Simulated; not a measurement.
# Te4K4Nb2, r2SCAN +U: a self-consistent calculation at fixed positions

Program: an electronic-structure code (development build), plane waves with its own PAW datasets. The cell is a known structure type with other elements put in, then strained and with its atoms displaced. It was generated, and needn't be a real material.

## Input

Lengths are in Å, energies in eV and positions fractional. Keys for the starting density, mixing and convergence are left out.

```yaml
crystal:
  lattice:
    - [0.010727, 0.07746, 6.769505]
    - [7.658342, -0.016567, 0.011671]
    - [3.808183, 6.835517, -3.299434]
  atoms:
    - { symbol: Te, position: [0.890729, 0.292916, 0.789044] }
    - { symbol: Te, position: [0.112861, 0.690628, 0.221976] }
    - { symbol: Te, position: [0.608114, 0.085026, 0.222063] }
    - { symbol: Te, position: [0.394599, 0.90311, 0.787931] }
    - { symbol: K, position: [0.151876, 0.183894, 0.288093] }
    - { symbol: K, position: [0.847646, 0.814789, 0.714039] }
    - { symbol: K, position: [0.355301, 0.474434, 0.711348] }
    - { symbol: K, position: [0.648869, 0.524038, 0.295792] }
    - { symbol: Nb, position: [0.250936, 0.996647, 0.994437] }
    - { symbol: Nb, position: [0.74138, 0.998691, 0.000588] }
kpoints:
  mp_grid: { grid: [3, 3, 3], shift: [0.0, 0.5, 0.5] }
magnetization:
  spin_polarized: false
scf:
  occupations: { method: fermi_dirac, width: 0.0185 }
  lower_state_search: "off"
hamiltonian:
  pseudopotentials: { kind: paw }
  xc: r2scan
  hubbard:
    projectors: all-electron-ortho-atomic
    sites: [{ species: Te, l: p, u_eff: 5.58 }]
basis:
  ecutwfc: 500
```

## Result

- Free energy: -43273.0706 eV per cell, -4327.3071 eV per atom (its zero depends on the PAW datasets)
- Energy extrapolated to zero smearing: -43273.0642 eV per cell
- Valence electrons: 126
- k-points at the start of the run: 14
- Spin: not polarised

Electrons near each atom are the smooth valence density's integral over a sphere (radii in Å: Te 1.40, K 1.40, Nb 1.40). The spheres may overlap, only waves up to 11 Å⁻¹ are summed, and the values aren't ionic charges.

| Atom | Electrons |
|---|---|
| Te 1 | 14.40 |
| Te 2 | 14.36 |
| Te 3 | 14.38 |
| Te 4 | 14.42 |
| K 5 | 7.82 |
| K 6 | 7.83 |
| K 7 | 7.83 |
| K 8 | 7.83 |
| Nb 9 | 11.24 |
| Nb 10 | 11.24 |

Eigenvalues of the Hubbard occupation matrices (for one spin):

- Te 1 5p: 0.81 0.83 0.85
- Te 2 5p: 0.82 0.83 0.87
- Te 3 5p: 0.81 0.82 0.88
- Te 4 5p: 0.81 0.82 0.86

Long-wave Fourier components of the smooth valence density, as its integral over the cell times exp(-iG·r), in electrons:

| h k l | d, Å | Re | Im |
|---|---|---|---|
| 0 0 1 | 6.881 | 26.7 | 0.02 |
| 0 1 0 | 6.705 | 28.3 | 0.71 |
| 0 1 1 | 6.679 | 27.9 | 0.95 |
| 1 0 0 | 6.130 | -1.61 | 0.05 |
| 1 0 -1 | 6.019 | 0.17 | 0.00 |
| 1 1 0 | 5.080 | 0.03 | 0.08 |
| 1 -1 -1 | 5.063 | 0.54 | -0.16 |
| 1 -1 0 | 4.118 | -23.3 | 2.15 |
| 1 1 1 | 4.115 | 22.7 | 0.48 |
| 1 1 -1 | 4.059 | -22.9 | -2.63 |
| 1 -1 -2 | 4.040 | 20.8 | 0.08 |
| 0 1 -1 | 3.943 | 21.5 | -0.79 |
| 0 1 2 | 3.928 | 20.0 | 0.74 |
| 1 0 1 | 3.839 | -0.71 | -0.28 |

This state isn't known to be the ground state.
